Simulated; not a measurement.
# BaAlGeH, r2SCAN: a self-consistent calculation at fixed positions

Program: an electronic-structure code (development build), plane waves with its own PAW datasets. The cell is strained, with displaced atoms. It was generated, and needn't be a real material.

## Input

Lengths are in Å, energies in eV and positions fractional. Keys for the starting density, mixing and convergence are left out.

```yaml
crystal:
  lattice:
    - [2.198861, 3.93455, -0.10066]
    - [-2.136731, 3.898679, -0.126753]
    - [0.031325, -0.157625, 5.19087]
  atoms:
    - { symbol: Ba, position: [0.029925, 0.993726, 0.015073] }
    - { symbol: Al, position: [0.666195, 0.649477, 0.545803] }
    - { symbol: Ge, position: [0.347956, 0.306837, 0.42604] }
    - { symbol: H, position: [0.652366, 0.668924, 0.879117] }
kpoints:
  mp_grid: { grid: [5, 5, 4], shift: [0.5, 0.5, 0.0] }
magnetization:
  spin_polarized: false
scf:
  occupations: { method: fermi_dirac }
  lower_state_search: "off"
hamiltonian:
  pseudopotentials: { kind: paw }
  xc: r2scan
basis:
  ecutwfc: 500
```

## Result

- Free energy: -10826.0751 eV per cell, -2706.5188 eV per atom (its zero depends on the PAW datasets)
- Energy extrapolated to zero smearing: -10826.0748 eV per cell
- Valence electrons: 28
- k-points at the start of the run: 51
- Spin: not polarised

Electrons near each atom are the smooth valence density's integral over a sphere (radii in Å: Ba 1.40, Al 1.40, Ge 1.40, H 0.66). The spheres may overlap, only waves up to 11 Å⁻¹ are summed, and the values aren't ionic charges.

| Atom | Electrons |
|---|---|
| Ba 1 | 7.38 |
| Al 2 | 2.08 |
| Ge 3 | 13.01 |
| H 4 | 0.70 |

Long-wave Fourier components of the smooth valence density, as its integral over the cell times exp(-iG·r), in electrons:

| h k l | d, Å | Re | Im |
|---|---|---|---|
| 0 0 1 | 5.184 | -5.31 | -5.00 |
| 1 1 0 | 3.911 | -2.15 | 6.73 |
| 1 0 0 | 3.819 | -2.59 | -8.37 |
| 0 1 0 | 3.765 | -0.04 | -8.58 |
| 1 1 -1 | 3.215 | 4.50 | -9.91 |
| 0 1 -1 | 3.106 | 11.5 | 7.66 |
| 1 0 -1 | 3.101 | 12.9 | 4.72 |
| 1 0 1 | 3.049 | 4.17 | 8.36 |
| 1 1 1 | 3.036 | 12.5 | -5.89 |
| 0 1 1 | 2.990 | 1.74 | 9.21 |
| 0 0 2 | 2.592 | 7.83 | 7.18 |
| 2 1 0 | 2.251 | 10.0 | -0.56 |
| 1 1 -2 | 2.222 | 3.59 | 7.71 |
| 1 2 0 | 2.218 | 9.65 | 1.74 |

This state isn't known to be the ground state.
